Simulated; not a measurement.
# Ga4ErV2, PBE: a self-consistent calculation at fixed positions

Program: an electronic-structure code (development build), plane waves with its own PAW datasets. The cell matches entry 1524857 of the Crystallography Open Database, at 0.963 times its volume per atom.

## Input

Lengths are in Å, energies in eV and positions fractional. Keys for the starting density, mixing and convergence are left out.

```yaml
crystal:
  lattice:
    - [-3.25109552, 3.25109552, 2.58557133]
    - [3.25109552, -3.25109552, 2.58557133]
    - [3.25109552, 3.25109552, -2.58557133]
  atoms:
    - { symbol: Ga, position: [0.302, 0.302, 0.604] }
    - { symbol: Ga, position: [0.302, 0.698, 0.0] }
    - { symbol: Ga, position: [0.698, 0.698, 0.396] }
    - { symbol: Ga, position: [0.698, 0.302, 0.0] }
    - { symbol: Er, position: [0.0, 0.0, 0.0], spin: 3.0 }
    - { symbol: V, position: [0.75, 0.25, 0.5], spin: 2.0 }
    - { symbol: V, position: [0.25, 0.75, 0.5], spin: 2.0 }
kpoints:
  mp_grid: { grid: [5, 5, 4], shift: [0.0, 0.0, 0.0] }
magnetization:
  spin_polarized: true
scf:
  occupations: { method: tetrahedron }
hamiltonian:
  pseudopotentials: { kind: paw }
  xc: pbe
basis:
  ecutwfc: 420
```

## Result

- Free energy: -33046.5611 eV per cell, -4720.9373 eV per atom (its zero depends on the PAW datasets)
- Valence electrons: 100
- k-points at the start of the run: 51 (the crystal's symmetry wasn't imposed)
- Spin: collinear
- Total spin moment of the cell: about 2.7 μB

Electrons near each atom are the smooth valence density's integral over a sphere (radii in Å: Ga 1.40, Er 1.40, V 1.40). The spheres may overlap, only waves up to 11 Å⁻¹ are summed, and the values aren't ionic charges. The spin moments are the program's own, from other spheres that don't overlap.

| Atom | Electrons | Spin moment, μB |
|---|---|---|
| Ga 1 | 12.44 | 0.00 |
| Ga 2 | 12.44 | 0.00 |
| Ga 3 | 12.44 | 0.00 |
| Ga 4 | 12.44 | 0.00 |
| Er 5 | 20.16 | 2.66 |
| V 6 | 12.32 | 0.01 |
| V 7 | 12.32 | 0.01 |

Long-wave Fourier components of the smooth valence density, as its integral over the cell times exp(-iG·r), in electrons:

| h k l | d, Å | Re | Im |
|---|---|---|---|
| 0 0 1 | 4.598 | 1.20 | 0.00 |
| 1 -1 0 | 4.598 | 1.20 | 0.00 |
| 0 1 0 | 4.047 | 3.67 | 0.00 |
| 0 1 -1 | 4.047 | 3.67 | 0.00 |
| 1 0 0 | 4.047 | 3.67 | 0.00 |
| 1 0 -1 | 4.047 | 3.67 | 0.00 |
| 1 -1 1 | 3.251 | 2.71 | 0.00 |
| 1 -1 -1 | 3.251 | 2.71 | 0.00 |
| 1 1 -1 | 2.586 | 31.8 | 0.00 |
| 0 1 1 | 2.535 | 21.1 | 0.00 |
| 0 1 -2 | 2.535 | 21.1 | 0.00 |
| 1 0 1 | 2.535 | 21.1 | 0.00 |
| 1 0 -2 | 2.535 | 21.1 | 0.00 |
| 1 -2 0 | 2.535 | 21.1 | 0.00 |

This state isn't known to be the ground state. An open f shell has many self-consistent states, and a run often ends in a higher one.
